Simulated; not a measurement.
# Pt6Si6Nd3, r2SCAN: a self-consistent calculation at fixed positions

Program: an electronic-structure code (development build), plane waves with its own PAW datasets. The cell is a slab in vacuum. It was generated, and needn't be a real material.

## Input

Lengths are in Å, energies in eV and positions fractional. Keys for the starting density, mixing and convergence are left out.

```yaml
crystal:
  lattice:
    - [8.708454, 0.0, 0.0]
    - [0.962589, 4.180475, 0.0]
    - [0.0, 0.0, 23.42849571]
  atoms:
    - { symbol: Pt, position: [0.400361, 0.283734, 0.36280605] }
    - { symbol: Pt, position: [0.973414, 0.544275, 0.47263321] }
    - { symbol: Pt, position: [0.549614, 0.787856, 0.57841789] }
    - { symbol: Pt, position: [0.180392, 0.943615, 0.42077828] }
    - { symbol: Pt, position: [0.764936, 0.167076, 0.52925868] }
    - { symbol: Pt, position: [0.343084, 0.402019, 0.63719395] }
    - { symbol: Si, position: [0.09427, 0.449391, 0.37434759] }
    - { symbol: Si, position: [0.67186, 0.706438, 0.48970247] }
    - { symbol: Si, position: [0.25218, 0.906909, 0.59553525] }
    - { symbol: Si, position: [0.487797, 0.753324, 0.40137258] }
    - { symbol: Si, position: [0.064262, 0.017143, 0.51210561] }
    - { symbol: Si, position: [0.64514, 0.226583, 0.61917729] }
    - { symbol: Nd, position: [0.786522, 0.12586, 0.39247794] }
    - { symbol: Nd, position: [0.364194, 0.358068, 0.50085703] }
    - { symbol: Nd, position: [0.952213, 0.566661, 0.60739963] }
kpoints:
  mp_grid: { grid: [2, 4, 1], shift: [0.5, 0.0, 0.0] }
magnetization:
  spin_polarized: false
scf:
  occupations: { method: methfessel_paxton, width: 0.0937 }
  lower_state_search: "off"
hamiltonian:
  pseudopotentials: { kind: paw }
  xc: r2scan
efield:
  axis: 3
  dipole_correction: true
  amplitude: -0.273
basis:
  ecutwfc: 500
```

## Result

- Free energy: -101090.4994 eV per cell, -6739.3666 eV per atom (its zero depends on the PAW datasets)
- Energy extrapolated to zero smearing: -101090.4853 eV per cell
- Valence electrons: 174
- k-points at the start of the run: 4
- Spin: not polarised

Electrons near each atom are the smooth valence density's integral over a sphere (radii in Å: Pt 1.40, Si 1.40, Nd 1.40). The spheres may overlap, only waves up to 11 Å⁻¹ are summed, and the values aren't ionic charges.

| Atom | Electrons |
|---|---|
| Pt 1 | 16.97 |
| Pt 2 | 17.17 |
| Pt 3 | 17.20 |
| Pt 4 | 17.14 |
| Pt 5 | 17.24 |
| Pt 6 | 16.97 |
| Si 7 | 3.31 |
| Si 8 | 3.70 |
| Si 9 | 3.47 |
| Si 10 | 3.39 |
| Si 11 | 3.73 |
| Si 12 | 3.50 |
| Nd 13 | 11.43 |
| Nd 14 | 11.45 |
| Nd 15 | 11.45 |

Long-wave Fourier components of the smooth valence density, as its integral over the cell times exp(-iG·r), in electrons:

| h k l | d, Å | Re | Im |
|---|---|---|---|
| 0 0 1 | 23.428 | -145 | 0.16 |
| 0 0 2 | 11.714 | 75.3 | -0.53 |
| 1 0 0 | 8.486 | -8.48 | -9.42 |
| 1 0 1 | 7.979 | -2.52 | -2.80 |
| 1 0 -1 | 7.979 | 7.40 | 8.82 |
| 0 0 3 | 7.809 | -5.14 | 1.11 |
| 1 0 2 | 6.872 | 21.3 | 23.1 |
| 1 0 -2 | 6.872 | 0.20 | -1.15 |
| 0 0 4 | 5.857 | -32.1 | -1.65 |
| 1 0 3 | 5.747 | -36.7 | -39.5 |
| 1 0 -3 | 5.747 | -4.20 | -2.87 |
| 1 0 4 | 4.821 | 39.6 | 42.3 |
| 1 0 -4 | 4.821 | -1.01 | -2.73 |
| 0 0 5 | 4.686 | 29.3 | 1.82 |

This state isn't known to be the ground state.
